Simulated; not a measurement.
# Ge2K2Zn2, r2SCAN: a self-consistent calculation at fixed positions

Program: an electronic-structure code (development build), plane waves with its own PAW datasets. The cell is a known structure type with other elements put in, then strained and with its atoms displaced. It was generated, and needn't be a real material.

## Input

Lengths are in Å, energies in eV and positions fractional. Keys for the starting density, mixing and convergence are left out.

```yaml
crystal:
  lattice:
    - [4.441916, -0.0708, -0.027625]
    - [-2.282273, 3.90615, -0.033923]
    - [-0.059843, -0.119405, 9.694848]
  atoms:
    - { symbol: Ge, position: [0.337017, 0.67256, 0.249947] }
    - { symbol: Ge, position: [0.662896, 0.329294, 0.747068] }
    - { symbol: K, position: [0.025284, 0.014479, 0.997467] }
    - { symbol: K, position: [0.003095, 0.99968, 0.498113] }
    - { symbol: Zn, position: [0.330499, 0.657711, 0.752184] }
    - { symbol: Zn, position: [0.674647, 0.335977, 0.251052] }
kpoints:
  mp_grid: { grid: [5, 5, 2], shift: [0.0, 0.5, 0.5] }
magnetization:
  spin_polarized: false
scf:
  occupations: { method: gaussian, width: 0.1674 }
  lower_state_search: "off"
hamiltonian:
  pseudopotentials: { kind: paw }
  xc: r2scan
basis:
  ecutwfc: 500
```

## Result

- Free energy: -18342.2102 eV per cell, -3057.0350 eV per atom (its zero depends on the PAW datasets)
- Energy extrapolated to zero smearing: -18342.1761 eV per cell
- Valence electrons: 70
- k-points at the start of the run: 25
- Spin: not polarised

Electrons near each atom are the smooth valence density's integral over a sphere (radii in Å: Ge 1.40, K 1.40, Zn 1.40). The spheres may overlap, only waves up to 11 Å⁻¹ are summed, and the values aren't ionic charges.

| Atom | Electrons |
|---|---|
| Ge 1 | 12.85 |
| Ge 2 | 12.85 |
| K 3 | 7.83 |
| K 4 | 7.83 |
| Zn 5 | 11.23 |
| Zn 6 | 11.22 |

Long-wave Fourier components of the smooth valence density, as its integral over the cell times exp(-iG·r), in electrons:

| h k l | d, Å | Re | Im |
|---|---|---|---|
| 0 0 1 | 9.692 | -0.16 | 0.03 |
| 0 0 2 | 4.846 | -30.8 | 0.35 |
| 1 -1 0 | 3.905 | -8.41 | -0.28 |
| 0 1 0 | 3.868 | -8.30 | -0.68 |
| 1 0 0 | 3.799 | -8.19 | -0.93 |
| 0 1 -1 | 3.624 | -3.14 | 0.19 |
| 1 -1 1 | 3.624 | 2.45 | 0.78 |
| 1 -1 -1 | 3.621 | -2.33 | -0.65 |
| 1 0 -1 | 3.565 | 1.88 | -0.89 |
| 0 1 1 | 3.562 | 3.15 | -0.60 |
| 1 0 1 | 3.509 | -1.86 | -1.37 |
| 0 0 3 | 3.231 | 0.35 | 0.09 |
| 0 1 -2 | 3.061 | 28.9 | -0.60 |
| 1 -1 2 | 3.042 | 28.1 | -0.41 |

This state isn't known to be the ground state.
